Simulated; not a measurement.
# H8La4, PBE: a self-consistent calculation at fixed positions

Program: an electronic-structure code (development build), plane waves with its own PAW datasets. The cell is a slab in vacuum. It was generated, and needn't be a real material.

## Input

Lengths are in Å, energies in eV and positions fractional. Keys for the starting density, mixing and convergence are left out.

```yaml
crystal:
  lattice:
    - [4.057038, 0.0, 0.0]
    - [2.036477, 3.472434, 0.0]
    - [0.0, 0.0, 28.22003683]
  atoms:
    - { symbol: H, position: [0.414014, 0.274337, 0.33393428] }
    - { symbol: H, position: [0.665588, 0.718563, 0.46168932] }
    - { symbol: H, position: [0.151484, 0.963534, 0.5655098] }
    - { symbol: H, position: [0.516403, 0.192468, 0.69879557] }
    - { symbol: H, position: [0.142025, 0.960101, 0.41198389] }
    - { symbol: H, position: [0.344081, 0.419645, 0.52168509] }
    - { symbol: H, position: [0.707557, 0.669824, 0.63982724] }
    - { symbol: H, position: [0.731101, 0.746007, 0.30120443] }
    - { symbol: La, position: [0.909079, 0.117054, 0.30529602] }
    - { symbol: La, position: [0.382141, 0.404592, 0.42659455] }
    - { symbol: La, position: [0.640004, 0.690059, 0.54578084] }
    - { symbol: La, position: [0.022132, 0.069551, 0.66982476] }
kpoints:
  mp_grid: { grid: [5, 5, 1], shift: [0.0, 0.5, 0.0] }
magnetization:
  spin_polarized: false
scf:
  occupations: { method: cold, width: 0.0193 }
  lower_state_search: "off"
hamiltonian:
  pseudopotentials: { kind: paw }
  xc: pbe
efield:
  axis: 3
  dipole_correction: true
basis:
  ecutwfc: 420
```

## Result

- Free energy: -25129.3961 eV per cell, -2094.1163 eV per atom (its zero depends on the PAW datasets)
- Energy extrapolated to zero smearing: -25129.3960 eV per cell
- Valence electrons: 52
- k-points at the start of the run: 13
- Spin: not polarised

Electrons near each atom are the smooth valence density's integral over a sphere (radii in Å: H 0.66, La 1.40). The spheres may overlap, only waves up to 11 Å⁻¹ are summed, and the values aren't ionic charges.

| Atom | Electrons |
|---|---|
| H 1 | 0.70 |
| H 2 | 0.66 |
| H 3 | 0.74 |
| H 4 | 0.69 |
| H 5 | 0.69 |
| H 6 | 0.68 |
| H 7 | 0.65 |
| H 8 | 0.72 |
| La 9 | 8.30 |
| La 10 | 8.20 |
| La 11 | 8.31 |
| La 12 | 8.20 |

Long-wave Fourier components of the smooth valence density, as its integral over the cell times exp(-iG·r), in electrons:

| h k l | d, Å | Re | Im |
|---|---|---|---|
| 0 0 1 | 28.220 | -34.6 | -2.77 |
| 0 0 2 | 14.110 | 2.22 | 0.72 |
| 0 0 3 | 9.407 | 11.6 | 2.32 |
| 0 0 4 | 7.055 | -1.28 | -0.69 |
| 0 0 5 | 5.644 | -9.99 | -2.97 |
| 0 0 6 | 4.703 | 4.18 | 1.24 |
| 0 0 7 | 4.031 | 11.2 | 6.64 |
| 0 0 8 | 3.527 | -18.1 | -12.7 |
| 1 1 0 | 3.507 | 6.46 | -2.89 |
| 1 0 0 | 3.500 | 0.32 | 2.50 |
| 1 1 1 | 3.480 | 2.67 | 0.18 |
| 1 1 -1 | 3.480 | -6.91 | 3.50 |
| 1 0 1 | 3.473 | 3.89 | 0.02 |
| 1 0 -1 | 3.473 | 2.81 | -1.32 |

This state isn't known to be the ground state.
